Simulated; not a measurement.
# IrO6Sm3, PBE: a self-consistent calculation at fixed positions

Program: an electronic-structure code (development build), plane waves with its own PAW datasets. The cell is disordered. It was generated, and needn't be a real material.

## Input

Lengths are in Å, energies in eV and positions fractional. Keys for the starting density, mixing and convergence are left out.

```yaml
crystal:
  lattice:
    - [5.720814, 0.822617, 1.216015]
    - [-0.143794, 4.647337, -3.741163]
    - [-0.337413, 1.453492, 4.65835]
  atoms:
    - { symbol: Ir, position: [0.918041, 0.251293, 0.279725] }
    - { symbol: O, position: [0.498571, 0.795858, 0.654068] }
    - { symbol: O, position: [0.685517, 0.564384, 0.382949] }
    - { symbol: O, position: [0.290068, 0.19155, 0.21557] }
    - { symbol: O, position: [0.452519, 0.930004, 0.038792] }
    - { symbol: Sm, position: [0.857191, 0.751701, 0.862361] }
    - { symbol: Sm, position: [0.229517, 0.649918, 0.247609] }
    - { symbol: Sm, position: [0.620973, 0.233879, 0.827938] }
    - { symbol: O, position: [0.589501, 0.885798, 0.355051] }
    - { symbol: O, position: [0.041333, 0.098293, 0.614257] }
kpoints:
  mp_grid: { grid: [3, 3, 4], shift: [0.5, 0.5, 0.0] }
magnetization:
  spin_polarized: false
scf:
  occupations: { method: fermi_dirac }
  lower_state_search: "off"
hamiltonian:
  pseudopotentials: { kind: paw }
  xc: pbe
basis:
  ecutwfc: 420
```

## Result

- Free energy: -40051.1343 eV per cell, -4005.1134 eV per atom (its zero depends on the PAW datasets)
- Energy extrapolated to zero smearing: -40050.0553 eV per cell
- Valence electrons: 101
- k-points at the start of the run: 19
- Spin: not polarised

Electrons near each atom are the smooth valence density's integral over a sphere (radii in Å: Ir 1.40, O 0.95, Sm 1.40). The spheres may overlap, only waves up to 11 Å⁻¹ are summed, and the values aren't ionic charges.

| Atom | Electrons |
|---|---|
| Ir 1 | 15.77 |
| O 2 | 5.50 |
| O 3 | 5.48 |
| O 4 | 5.46 |
| O 5 | 5.50 |
| Sm 6 | 13.76 |
| Sm 7 | 13.70 |
| Sm 8 | 13.73 |
| O 9 | 5.50 |
| O 10 | 5.42 |

Long-wave Fourier components of the smooth valence density, as its integral over the cell times exp(-iG·r), in electrons:

| h k l | d, Å | Re | Im |
|---|---|---|---|
| 1 0 0 | 5.818 | -0.55 | 13.1 |
| 0 1 0 | 5.557 | 5.97 | 0.90 |
| 0 0 1 | 4.493 | 2.78 | -11.9 |
| 0 1 -1 | 4.347 | 6.92 | -7.69 |
| 1 1 0 | 4.059 | 0.31 | -6.50 |
| 1 -1 0 | 3.980 | -10.7 | 7.92 |
| 1 0 1 | 3.882 | -19.5 | -6.05 |
| 1 -1 1 | 3.754 | 14.1 | -1.18 |
| 1 0 -1 | 3.300 | 11.9 | 6.96 |
| 1 1 -1 | 3.263 | 6.70 | 17.6 |
| 0 1 1 | 3.002 | -1.33 | 8.17 |
| 2 0 0 | 2.909 | 1.89 | 1.48 |
| 0 2 -1 | 2.874 | -1.13 | 6.88 |
| 1 1 1 | 2.811 | -15.9 | 11.6 |

This state isn't known to be the ground state.
